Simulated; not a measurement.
# Ca2Ti2O6, PBE +U: a self-consistent calculation at fixed positions

Program: an electronic-structure code (development build), plane waves with its own PAW datasets. The cell matches entry 1011210 of the Crystallography Open Database, at 0.994 times its volume per atom.

## Input

Lengths are in Å, energies in eV and positions fractional. Keys for the starting density, mixing and convergence are left out.

```yaml
crystal:
  lattice:
    - [5.29058849, 5.35445075, 0.0]
    - [2.64529425, -2.67722537, 0.0]
    - [0.0, 0.0, -3.76887075]
  atoms:
    - { symbol: Ca, position: [0.25, 0.5, 0.0] }
    - { symbol: Ca, position: [0.75, 0.5, 0.0] }
    - { symbol: Ti, position: [0.0, 0.0, 0.5] }
    - { symbol: Ti, position: [0.5, 0.0, 0.5] }
    - { symbol: O, position: [0.0, 0.0, 0.0] }
    - { symbol: O, position: [0.5, 0.0, 0.0] }
    - { symbol: O, position: [0.25, 0.0, 0.5] }
    - { symbol: O, position: [0.75, 0.0, 0.5] }
    - { symbol: O, position: [0.0, 0.5, 0.5] }
    - { symbol: O, position: [0.5, 0.5, 0.5] }
kpoints:
  mp_grid: { grid: [3, 5, 5], shift: [0.0, 0.5, 0.5] }
magnetization:
  spin_polarized: true
scf:
  occupations: { method: cold, width: 0.0723 }
hamiltonian:
  pseudopotentials: { kind: paw }
  xc: pbe
  hubbard:
    projectors: all-electron-ortho-atomic
    sites: [{ species: Ti, l: d, u: 3.15, j: 0.57 }]
basis:
  ecutwfc: 420
```

## Result

- Free energy: -12048.4371 eV per cell, -1204.8437 eV per atom (its zero depends on the PAW datasets)
- Energy extrapolated to zero smearing: -12048.4371 eV per cell
- Valence electrons: 80
- k-points at the start of the run: 24
- Spin: collinear, with every site's spin moment under 0.01 μB

Electrons near each atom are the smooth valence density's integral over a sphere (radii in Å: Ca 1.40, Ti 1.40, O 0.95). The spheres may overlap, only waves up to 11 Å⁻¹ are summed, and the values aren't ionic charges.

| Atom | Electrons |
|---|---|
| Ca 1 | 8.43 |
| Ca 2 | 8.43 |
| Ti 3 | 12.77 |
| Ti 4 | 12.77 |
| O 5 | 5.82 |
| O 6 | 5.82 |
| O 7 | 5.82 |
| O 8 | 5.82 |
| O 9 | 5.82 |
| O 10 | 5.82 |

Long-wave Fourier components of the smooth valence density, as the integral over the cell of the density times exp(-iG·r), in electrons:

| h k l | d, Å | Re | Im |
|---|---|---|---|
| 0 0 1 | 3.769 | -13.6 | 0.00 |
| 2 0 0 | 3.763 | 13.6 | 0.00 |
| 0 1 0 | 3.763 | 13.6 | 0.00 |
| 2 -1 0 | 2.677 | 14.7 | 0.00 |
| 2 0 1 | 2.663 | -14.7 | 0.00 |
| 2 0 -1 | 2.663 | -14.7 | 0.00 |
| 0 1 1 | 2.663 | -14.7 | 0.00 |
| 0 1 -1 | 2.663 | -14.7 | 0.00 |
| 2 1 0 | 2.645 | 14.6 | 0.00 |
| 2 -1 1 | 2.183 | 18.1 | 0.00 |
| 2 -1 -1 | 2.183 | 18.1 | 0.00 |
| 2 1 1 | 2.165 | 17.9 | 0.00 |
| 2 1 -1 | 2.165 | 17.9 | 0.00 |
| 0 0 2 | 1.884 | 32.2 | 0.00 |

This state isn't known to be the ground state.
